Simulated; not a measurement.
# IrEu2In8, PBE: a self-consistent calculation at fixed positions

Program: an electronic-structure code (development build), plane waves with its own PAW datasets. The cell is a known structure type with other elements put in, at an estimated volume. It was generated, and needn't be a real material.

## Input

Lengths are in Å, energies in eV and positions fractional. Keys for the starting density, mixing and convergence are left out.

```yaml
crystal:
  lattice:
    - [4.70297, 0.0, 0.0]
    - [0.0, 4.70297, 0.0]
    - [0.0, 0.0, 12.304073]
  atoms:
    - { symbol: Ir, position: [0.0, 0.0, 0.5] }
    - { symbol: Eu, position: [0.0, 0.0, 0.80526] }
    - { symbol: Eu, position: [0.0, 0.0, 0.19474] }
    - { symbol: In, position: [0.5, 0.0, 0.0] }
    - { symbol: In, position: [0.0, 0.5, 0.0] }
    - { symbol: In, position: [0.0, 0.5, 0.61836] }
    - { symbol: In, position: [0.5, 0.0, 0.61836] }
    - { symbol: In, position: [0.0, 0.5, 0.38164] }
    - { symbol: In, position: [0.5, 0.0, 0.38164] }
    - { symbol: In, position: [0.5, 0.5, 0.80366] }
    - { symbol: In, position: [0.5, 0.5, 0.19634] }
kpoints:
  mp_grid: { grid: [4, 4, 2], shift: [0.0, 0.0, 0.5] }
magnetization:
  spin_polarized: false
scf:
  occupations: { method: fermi_dirac }
  lower_state_search: "off"
hamiltonian:
  pseudopotentials: { kind: paw }
  xc: pbe
basis:
  ecutwfc: 420
```

## Result

- Free energy: -74242.3477 eV per cell, -6749.3043 eV per atom (its zero depends on the PAW datasets)
- Energy extrapolated to zero smearing: -74241.5060 eV per cell
- Valence electrons: 155
- k-points at the start of the run: 6
- Spin: not polarised

Electrons near each atom are the smooth valence density's integral over a sphere (radii in Å: Ir 1.40, Eu 1.40, In 1.40). The spheres may overlap, only waves up to 11 Å⁻¹ are summed, and the values aren't ionic charges.

| Atom | Electrons |
|---|---|
| Ir 1 | 16.00 |
| Eu 2 | 14.78 |
| Eu 3 | 14.78 |
| In 4 | 11.42 |
| In 5 | 11.42 |
| In 6 | 11.53 |
| In 7 | 11.53 |
| In 8 | 11.53 |
| In 9 | 11.53 |
| In 10 | 11.45 |
| In 11 | 11.45 |

Long-wave Fourier components of the smooth valence density, as its integral over the cell times exp(-iG·r), in electrons:

| h k l | d, Å | Re | Im |
|---|---|---|---|
| 0 0 1 | 12.304 | -8.87 | 0.00 |
| 0 0 2 | 6.152 | 1.27 | 0.00 |
| 0 1 0 | 4.703 | 19.4 | 0.00 |
| 1 0 0 | 4.703 | 19.4 | 0.00 |
| 0 1 1 | 4.393 | -11.2 | 0.00 |
| 0 1 -1 | 4.393 | -11.2 | 0.00 |
| 1 0 1 | 4.393 | -11.2 | 0.00 |
| 1 0 -1 | 4.393 | -11.2 | 0.00 |
| 0 0 3 | 4.101 | -7.57 | 0.00 |
| 0 1 2 | 3.736 | 8.50 | 0.00 |
| 0 1 -2 | 3.736 | 8.50 | 0.00 |
| 1 0 2 | 3.736 | 8.50 | 0.00 |
| 1 0 -2 | 3.736 | 8.50 | 0.00 |
| 1 1 0 | 3.325 | -1.14 | 0.00 |

This state isn't known to be the ground state.
